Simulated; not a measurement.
# S4Cs2Pd3, LC-ωPBE: a self-consistent calculation at fixed positions

Program: an electronic-structure code (development build), plane waves with its own PAW datasets. The cell is strained, with displaced atoms. It was generated, and needn't be a real material.

## Input

Lengths are in Å, energies in eV and positions fractional. Keys for the starting density, mixing and convergence are left out.

```yaml
crystal:
  lattice:
    - [3.238631, -0.008464, 5.399976]
    - [3.123873, -7.008581, 0.079756]
    - [3.13094, 0.06299, -5.334813]
  atoms:
    - { symbol: S, position: [0.553458, 0.22319, 0.211207] }
    - { symbol: S, position: [0.230507, 0.196692, 0.581961] }
    - { symbol: S, position: [0.439971, 0.791725, 0.782523] }
    - { symbol: S, position: [0.771193, 0.798104, 0.423569] }
    - { symbol: Cs, position: [0.172531, 0.67868, 0.153353] }
    - { symbol: Cs, position: [0.830204, 0.345139, 0.826234] }
    - { symbol: Pd, position: [0.501054, 0.000342, 0.512148] }
    - { symbol: Pd, position: [0.016262, 0.012213, 0.505012] }
    - { symbol: Pd, position: [0.48638, 0.012386, 0.008887] }
kpoints:
  mp_grid: { grid: [2, 2, 2], shift: [0, 0, 0] }
magnetization:
  spin_polarized: false
scf:
  occupations: { method: fermi_dirac, width: 0.063 }
hamiltonian:
  pseudopotentials: { kind: paw }
  xc: lc_wpbe
basis:
  ecutwfc: 420
```

## Result

The hybrid ran on the mesh above. Its free energy and density were then corrected to a 4×3×4 mesh, by adding the change that a PBE run showed between the two meshes.

- Free energy: -35869.9340 eV per cell, -3985.5482 eV per atom (its zero depends on the PAW datasets)
- Valence electrons: 96
- k-points at the start of the run: 8
- Spin: not polarised

Electrons near each atom are the smooth valence density's integral over a sphere (radii in Å: S 1.32, Cs 1.40, Pd 1.40). The spheres may overlap, only waves up to 11 Å⁻¹ are summed, and the values aren't ionic charges.

| Atom | Electrons |
|---|---|
| S 1 | 5.48 |
| S 2 | 5.77 |
| S 3 | 5.50 |
| S 4 | 5.49 |
| Cs 5 | 6.69 |
| Cs 6 | 6.69 |
| Pd 7 | 17.50 |
| Pd 8 | 17.58 |
| Pd 9 | 17.72 |

Long-wave Fourier components of the smooth valence density, as the integral over the cell of the density times exp(-iG·r), in electrons:

| h k l | d, Å | Re | Im |
|---|---|---|---|
| 0 1 0 | 7.035 | 47.8 | -2.08 |
| 1 0 -1 | 5.366 | -14.0 | -1.02 |
| 1 0 0 | 5.158 | -17.2 | -2.98 |
| 1 1 0 | 5.130 | -16.4 | -3.32 |
| 0 0 1 | 5.101 | -15.3 | 1.32 |
| 0 1 1 | 5.028 | -16.2 | 0.93 |
| 1 1 -1 | 4.295 | -21.4 | 3.32 |
| 1 -1 -1 | 4.239 | -21.2 | -1.87 |
| 1 -1 0 | 3.590 | -17.9 | -3.35 |
| 0 1 -1 | 3.587 | -19.1 | -0.23 |
| 1 2 0 | 3.562 | -19.2 | -1.64 |
| 0 2 0 | 3.517 | 23.2 | -3.06 |
| 0 2 1 | 3.511 | -18.1 | 1.81 |
| 1 1 1 | 3.184 | 6.28 | 1.93 |

This state isn't known to be the ground state.
